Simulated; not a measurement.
# Sc4Au4, PBE: a self-consistent calculation at fixed positions

Program: an electronic-structure code (development build), plane waves with its own PAW datasets. The cell is strained, with displaced atoms. It was generated, and needn't be a real material.

## Input

Lengths are in Å, energies in eV and positions fractional. Keys for the starting density, mixing and convergence are left out.

```yaml
crystal:
  lattice:
    - [6.94215, -0.000375, -0.000145]
    - [-0.000375, 6.942166, -5.0e-06]
    - [-7.2e-05, -3.0e-06, 3.471083]
  atoms:
    - { symbol: Sc, position: [0.249907, 0.253131, 0.490773] }
    - { symbol: Sc, position: [0.245642, 0.747404, 0.515176] }
    - { symbol: Sc, position: [0.749363, 0.246121, 0.50771] }
    - { symbol: Sc, position: [0.744918, 0.73371, 0.502621] }
    - { symbol: Au, position: [0.994096, 0.011218, 5.7e-05] }
    - { symbol: Au, position: [0.998906, 0.509585, 0.006133] }
    - { symbol: Au, position: [0.492581, 0.993191, 0.985659] }
    - { symbol: Au, position: [0.499775, 0.487531, 0.991693] }
kpoints:
  mp_grid: { grid: [3, 3, 5], shift: [0.5, 0.5, 0.0] }
magnetization:
  spin_polarized: false
scf:
  occupations: { method: fermi_dirac }
  lower_state_search: "off"
hamiltonian:
  pseudopotentials: { kind: paw }
  xc: pbe
basis:
  ecutwfc: 420
```

## Result

- Free energy: -61147.0558 eV per cell, -7643.3820 eV per atom (its zero depends on the PAW datasets)
- Energy extrapolated to zero smearing: -61146.9710 eV per cell
- Valence electrons: 120
- k-points at the start of the run: 23
- Spin: not polarised

Electrons near each atom are the smooth valence density's integral over a sphere (radii in Å: Sc 1.40, Au 1.40). The spheres may overlap, only waves up to 11 Å⁻¹ are summed, and the values aren't ionic charges.

| Atom | Electrons |
|---|---|
| Sc 1 | 9.41 |
| Sc 2 | 9.40 |
| Sc 3 | 9.41 |
| Sc 4 | 9.40 |
| Au 5 | 17.84 |
| Au 6 | 17.87 |
| Au 7 | 17.84 |
| Au 8 | 17.87 |

Long-wave Fourier components of the smooth valence density, as its integral over the cell times exp(-iG·r), in electrons:

| h k l | d, Å | Re | Im |
|---|---|---|---|
| 0 1 0 | 6.942 | -1.06 | -0.84 |
| 1 0 0 | 6.942 | -0.07 | -0.07 |
| 1 -1 0 | 4.909 | -0.12 | -0.99 |
| 1 1 0 | 4.909 | 0.09 | -0.21 |
| 0 0 1 | 3.471 | 24.5 | 2.10 |
| 0 2 0 | 3.471 | 24.3 | -2.00 |
| 2 0 0 | 3.471 | 24.5 | 1.53 |
| 1 -2 0 | 3.105 | -1.76 | 6.16 |
| 2 -1 0 | 3.105 | -0.04 | 2.37 |
| 1 0 -1 | 3.105 | 0.24 | 2.11 |
| 0 1 -1 | 3.105 | 1.49 | -1.42 |
| 0 1 1 | 3.105 | -0.02 | 0.41 |
| 1 0 1 | 3.105 | -0.01 | -2.26 |
| 1 2 0 | 3.104 | 1.83 | -5.99 |

This state isn't known to be the ground state.
